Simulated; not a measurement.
# B2, r2SCAN: a self-consistent calculation at fixed positions

Program: an electronic-structure code (development build), plane waves with its own PAW datasets. The cell is a crystal's, with a point defect. It was generated, and needn't be a real material.

## Input

Lengths are in Å, energies in eV and positions fractional. Keys for the starting density, mixing and convergence are left out.

```yaml
crystal:
  lattice:
    - [1.589984, 2.759259, 0.112267]
    - [-1.508837, 2.712409, 0.035736]
    - [0.096117, 0.107318, 3.994616]
  atoms:
    - { symbol: B, position: [0.320675, 0.299104, 0.497177] }
    - { symbol: B, position: [0.646029, 0.64819, 0.498805] }
kpoints:
  mp_grid: { grid: [7, 7, 5], shift: [0.0, 0.0, 0.5] }
magnetization:
  spin_polarized: false
scf:
  occupations: { method: fermi_dirac, width: 0.0303 }
  lower_state_search: "off"
hamiltonian:
  pseudopotentials: { kind: paw }
  xc: r2scan
basis:
  ecutwfc: 500
```

## Result

- Free energy: -310.1028 eV per cell, -155.0514 eV per atom (its zero depends on the PAW datasets)
- Energy extrapolated to zero smearing: -310.0993 eV per cell
- Valence electrons: 6
- k-points at the start of the run: 123
- Spin: not polarised

Electrons near each atom are the smooth valence density's integral over a sphere (radii in Å: B 1.15). The spheres may overlap, only waves up to 11 Å⁻¹ are summed, and the values aren't ionic charges.

| Atom | Electrons |
|---|---|
| B 1 | 2.74 |
| B 2 | 2.74 |

Long-wave Fourier components of the smooth valence density, as its integral over the cell times exp(-iG·r), in electrons:

| h k l | d, Å | Re | Im |
|---|---|---|---|
| 0 0 1 | 3.987 | -3.84 | -0.05 |
| 1 1 0 | 2.732 | -1.01 | -0.28 |
| 1 0 0 | 2.726 | -1.03 | -0.11 |
| 0 1 0 | 2.661 | -0.82 | -0.14 |
| 1 0 1 | 2.325 | 0.77 | 0.09 |
| 1 1 1 | 2.311 | 0.74 | 0.22 |
| 0 1 -1 | 2.229 | 0.58 | 0.09 |
| 1 1 -1 | 2.200 | 0.67 | 0.18 |
| 0 1 1 | 2.198 | 0.55 | 0.10 |
| 1 0 -1 | 2.182 | 0.68 | 0.06 |
| 0 0 2 | 1.993 | 1.35 | 0.03 |
| 1 0 2 | 1.664 | -0.32 | -0.04 |
| 1 1 2 | 1.652 | -0.30 | -0.09 |
| 0 1 -2 | 1.607 | -0.22 | -0.03 |

This state isn't known to be the ground state.
